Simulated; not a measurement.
# Cu2FeSnS4, PBE: a self-consistent calculation at fixed positions

Program: an electronic-structure code (development build), plane waves with its own PAW datasets. The cell is strained, with displaced atoms. It was generated, and needn't be a real material.

## Input

Lengths are in Å, energies in eV and positions fractional. Keys for the starting density, mixing and convergence are left out.

```yaml
crystal:
  lattice:
    - [-0.002408, 5.642017, 0.034481]
    - [5.557763, -0.002408, 0.030259]
    - [2.747898, 2.785871, -5.264263]
  atoms:
    - { symbol: Cu, position: [0.772032, 0.265917, 0.52331] }
    - { symbol: Cu, position: [0.248972, 0.747193, 0.485556] }
    - { symbol: Fe, position: [0.994623, 0.98156, 0.006947] }
    - { symbol: Sn, position: [0.488863, 0.457333, 0.00873] }
    - { symbol: S, position: [0.646549, 0.656987, 0.249514] }
    - { symbol: S, position: [0.349984, 0.857238, 0.762831] }
    - { symbol: S, position: [0.086794, 0.092018, 0.281111] }
    - { symbol: S, position: [0.869074, 0.397586, 0.735289] }
kpoints:
  mp_grid: { grid: [4, 4, 4], shift: [0.0, 0.5, 0.5] }
magnetization:
  spin_polarized: false
scf:
  occupations: { method: fermi_dirac }
  lower_state_search: "off"
hamiltonian:
  pseudopotentials: { kind: paw }
  xc: pbe
basis:
  ecutwfc: 420
```

## Result

- Free energy: -27363.9139 eV per cell, -3420.4892 eV per atom (its zero depends on the PAW datasets)
- Energy extrapolated to zero smearing: -27363.7707 eV per cell
- Valence electrons: 92
- k-points at the start of the run: 32
- Spin: not polarised

Electrons near each atom are the smooth valence density's integral over a sphere (radii in Å: Cu 1.40, Fe 1.40, Sn 1.40, S 1.32). The spheres may overlap, only waves up to 11 Å⁻¹ are summed, and the values aren't ionic charges.

| Atom | Electrons |
|---|---|
| Cu 1 | 18.66 |
| Cu 2 | 18.62 |
| Fe 3 | 15.64 |
| Sn 4 | 12.36 |
| S 5 | 5.40 |
| S 6 | 5.34 |
| S 7 | 5.41 |
| S 8 | 5.63 |

Long-wave Fourier components of the smooth valence density, as the integral over the cell of the density times exp(-iG·r), in electrons:

| h k l | d, Å | Re | Im |
|---|---|---|---|
| 0 0 1 | 5.296 | -9.72 | -0.25 |
| 1 0 0 | 5.005 | 6.92 | 0.45 |
| 1 0 1 | 4.954 | -3.13 | -0.47 |
| 0 1 0 | 4.944 | 1.71 | 0.94 |
| 0 1 1 | 4.899 | 9.45 | -2.64 |
| 1 -1 0 | 3.961 | -9.66 | -2.69 |
| 1 1 1 | 3.957 | -8.35 | 9.31 |
| 1 1 0 | 3.196 | 49.9 | -9.61 |
| 1 -1 -1 | 3.173 | 48.3 | 9.84 |
| 1 -1 1 | 3.171 | 49.7 | -16.5 |
| 1 1 2 | 3.145 | 47.4 | 9.17 |
| 1 0 -1 | 3.010 | 3.11 | 0.15 |
| 0 1 -1 | 2.995 | 1.45 | 1.09 |
| 1 0 2 | 2.976 | 12.6 | -1.74 |

This state isn't known to be the ground state. Spin polarisation was switched off, and a magnetic state may lie much lower.
